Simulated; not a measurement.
# Zn2Si2Eu2B, PBE: a self-consistent calculation at fixed positions

Program: an electronic-structure code (development build), plane waves with its own PAW datasets. The cell is a crystal's, with a point defect. It was generated, and needn't be a real material.

## Input

Lengths are in Å, energies in eV and positions fractional. Keys for the starting density, mixing and convergence are left out.

```yaml
crystal:
  lattice:
    - [2.127299, 3.909454, -0.047149]
    - [-2.130567, 3.911341, -0.09378]
    - [0.093391, -0.162957, 8.983804]
  atoms:
    - { symbol: Zn, position: [0.329767, 0.357813, 0.247209] }
    - { symbol: Zn, position: [0.698603, 0.632594, 0.745843] }
    - { symbol: Si, position: [0.315413, 0.34878, 0.758588] }
    - { symbol: Si, position: [0.6655, 0.666929, 0.259533] }
    - { symbol: Eu, position: [0.023469, 0.998403, 0.997986] }
    - { symbol: Eu, position: [0.000514, 0.998565, 0.499835] }
    - { symbol: B, position: [0.642044, 0.676156, 0.06713] }
kpoints:
  mp_grid: { grid: [5, 5, 2], shift: [0.0, 0.0, 0.0] }
magnetization:
  spin_polarized: false
scf:
  occupations: { method: fermi_dirac }
  lower_state_search: "off"
hamiltonian:
  pseudopotentials: { kind: paw }
  xc: pbe
basis:
  ecutwfc: 420
```

## Result

- Free energy: -25585.6159 eV per cell, -3655.0880 eV per atom (its zero depends on the PAW datasets)
- Energy extrapolated to zero smearing: -25584.7711 eV per cell
- Valence electrons: 69
- k-points at the start of the run: 26
- Spin: not polarised

Electrons near each atom are the smooth valence density's integral over a sphere (radii in Å: Zn 1.40, Si 1.40, Eu 1.40, B 1.15). The spheres may overlap, only waves up to 11 Å⁻¹ are summed, and the values aren't ionic charges.

| Atom | Electrons |
|---|---|
| Zn 1 | 11.24 |
| Zn 2 | 11.30 |
| Si 3 | 3.17 |
| Si 4 | 3.74 |
| Eu 5 | 14.78 |
| Eu 6 | 14.66 |
| B 7 | 2.93 |

Long-wave Fourier components of the smooth valence density, as its integral over the cell times exp(-iG·r), in electrons:

| h k l | d, Å | Re | Im |
|---|---|---|---|
| 0 0 1 | 8.978 | 2.45 | -0.91 |
| 0 0 2 | 4.489 | 2.29 | -1.60 |
| 1 1 0 | 3.909 | 12.2 | -2.87 |
| 0 1 0 | 3.739 | 7.73 | 1.65 |
| 1 0 0 | 3.738 | 12.3 | 0.30 |
| 1 1 -1 | 3.632 | -13.7 | -2.06 |
| 1 1 1 | 3.537 | 12.3 | -3.22 |
| 0 1 -1 | 3.497 | 9.88 | 1.16 |
| 1 0 1 | 3.453 | -14.3 | 1.41 |
| 1 0 -1 | 3.449 | 12.1 | -3.04 |
| 0 1 1 | 3.408 | -11.1 | 0.91 |
| 1 1 -2 | 3.002 | 28.3 | -3.45 |
| 0 0 3 | 2.993 | 0.81 | -1.04 |
| 0 1 -2 | 2.925 | 29.2 | 0.18 |

This state isn't known to be the ground state.
